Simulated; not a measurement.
# CsTeAg5Se2, LDA: a self-consistent calculation at fixed positions

Program: an electronic-structure code (development build), plane waves with its own PAW datasets. The cell is a known structure type with other elements put in, then strained and with its atoms displaced. It was generated, and needn't be a real material.

## Input

Lengths are in Å, energies in eV and positions fractional. Keys for the starting density, mixing and convergence are left out.

```yaml
crystal:
  lattice:
    - [4.374011, 0.018444, 0.007402]
    - [0.018444, 4.357781, 0.001963]
    - [0.019396, 0.005145, 11.36295]
  atoms:
    - { symbol: Cs, position: [0.474323, 0.467617, 0.520864] }
    - { symbol: Te, position: [0.497631, 0.412566, 0.022252] }
    - { symbol: Ag, position: [0.993075, 0.997559, 0.005336] }
    - { symbol: Ag, position: [0.020065, 0.57083, 0.195804] }
    - { symbol: Ag, position: [0.539302, 0.00326, 0.191648] }
    - { symbol: Ag, position: [0.039402, 0.557287, 0.781108] }
    - { symbol: Ag, position: [0.480104, 0.080212, 0.786022] }
    - { symbol: Se, position: [0.987887, 0.044137, 0.311849] }
    - { symbol: Se, position: [0.993768, 0.966913, 0.692139] }
kpoints:
  mp_grid: { grid: [4, 4, 2], shift: [0.5, 0.5, 0.5] }
magnetization:
  spin_polarized: false
scf:
  occupations: { method: gaussian, width: 0.2431 }
  lower_state_search: "off"
hamiltonian:
  pseudopotentials: { kind: paw }
  xc: lda
basis:
  ecutwfc: 420
```

## Result

- Free energy: -60389.6860 eV per cell, -6709.9651 eV per atom (its zero depends on the PAW datasets)
- Energy extrapolated to zero smearing: -60389.6859 eV per cell
- Valence electrons: 152
- k-points at the start of the run: 16
- Spin: not polarised

Electrons near each atom are the smooth valence density's integral over a sphere (radii in Å: Cs 1.40, Te 1.40, Ag 1.40, Se 1.40). The spheres may overlap, only waves up to 11 Å⁻¹ are summed, and the values aren't ionic charges.

| Atom | Electrons |
|---|---|
| Cs 1 | 6.70 |
| Te 2 | 14.14 |
| Ag 3 | 17.98 |
| Ag 4 | 18.16 |
| Ag 5 | 18.23 |
| Ag 6 | 18.44 |
| Ag 7 | 18.16 |
| Se 8 | 15.18 |
| Se 9 | 15.69 |

Long-wave Fourier components of the smooth valence density, as its integral over the cell times exp(-iG·r), in electrons:

| h k l | d, Å | Re | Im |
|---|---|---|---|
| 0 0 1 | 11.363 | 34.5 | -0.13 |
| 0 0 2 | 5.681 | -40.9 | -14.0 |
| 1 0 0 | 4.374 | 24.5 | -2.69 |
| 0 1 0 | 4.358 | 26.2 | -3.67 |
| 1 0 1 | 4.087 | 5.52 | 0.15 |
| 1 0 -1 | 4.077 | -9.74 | 0.35 |
| 0 1 1 | 4.070 | 2.93 | -4.66 |
| 0 1 -1 | 4.067 | 0.43 | -1.35 |
| 0 0 3 | 3.788 | 0.70 | -14.4 |
| 1 0 2 | 3.471 | -15.2 | 5.19 |
| 1 0 -2 | 3.460 | -20.6 | -0.37 |
| 0 1 2 | 3.459 | -7.86 | -6.46 |
| 0 1 -2 | 3.456 | -21.5 | -10.0 |
| 1 1 0 | 3.100 | -0.13 | 30.1 |

This state isn't known to be the ground state.
